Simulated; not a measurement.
# Se2Lu2F2, r2SCAN: a self-consistent calculation at fixed positions

Program: an electronic-structure code (development build), plane waves with its own PAW datasets. The cell is a known structure type with other elements put in, at an estimated volume, with no exact symmetry. It was generated, and needn't be a real material.

## Input

Lengths are in Å, energies in eV and positions fractional. Keys for the starting density, mixing and convergence are left out.

```yaml
crystal:
  lattice:
    - [4.03149904, -0.01687038, 0.03485904]
    - [-2.03035905, 3.56851882, 0.05289231]
    - [-1.94861648, 1.36285139, 8.08595753]
  atoms:
    - { symbol: Se, position: [0.419334, 0.629232, 0.161967] }
    - { symbol: Se, position: [0.568211, 0.406175, 0.803749] }
    - { symbol: Lu, position: [0.458906, 0.418377, 0.505497] }
    - { symbol: F, position: [0.161958, 0.929963, 0.441997] }
    - { symbol: F, position: [0.861366, 0.135181, 0.514424] }
    - { symbol: Lu, position: [0.969481, 0.927351, 0.030876] }
kpoints:
  mp_grid: { grid: [5, 5, 3], shift: [0.0, 0.0, 0.5] }
magnetization:
  spin_polarized: false
scf:
  occupations: { method: gaussian, width: 0.2397 }
  lower_state_search: "off"
hamiltonian:
  pseudopotentials: { kind: paw }
  xc: r2scan
basis:
  ecutwfc: 500
```

## Result

- Free energy: -42072.8422 eV per cell, -7012.1404 eV per atom (its zero depends on the PAW datasets)
- Energy extrapolated to zero smearing: -42072.8422 eV per cell
- Valence electrons: 96
- k-points at the start of the run: 38
- Spin: not polarised

Electrons near each atom are the smooth valence density's integral over a sphere (radii in Å: Se 1.40, Lu 1.40, F 0.96). The spheres may overlap, only waves up to 11 Å⁻¹ are summed, and the values aren't ionic charges.

| Atom | Electrons |
|---|---|
| Se 1 | 15.53 |
| Se 2 | 15.26 |
| Lu 3 | 23.23 |
| F 4 | 6.84 |
| F 5 | 6.79 |
| Lu 6 | 23.03 |

Long-wave Fourier components of the smooth valence density, as its integral over the cell times exp(-iG·r), in electrons:

| h k l | d, Å | Re | Im |
|---|---|---|---|
| 0 0 1 | 8.074 | -0.59 | -4.01 |
| 0 0 2 | 4.037 | 32.8 | -9.26 |
| 0 1 0 | 3.500 | -8.52 | -0.80 |
| 1 -1 -1 | 3.486 | -12.7 | 2.04 |
| 1 0 0 | 3.476 | -14.3 | -2.52 |
| 0 1 1 | 3.452 | 32.7 | 13.8 |
| 1 -1 0 | 3.377 | 44.3 | -8.00 |
| 1 0 -1 | 3.326 | 30.2 | 12.9 |
| 1 0 1 | 3.074 | 8.52 | 0.73 |
| 1 -1 -2 | 3.050 | 7.92 | 1.06 |
| 0 1 -1 | 3.014 | -0.70 | 27.3 |
| 0 1 2 | 2.925 | 27.7 | -3.52 |
| 1 -1 1 | 2.842 | 17.2 | 2.20 |
| 1 0 -2 | 2.788 | 18.4 | -0.31 |

This state isn't known to be the ground state.
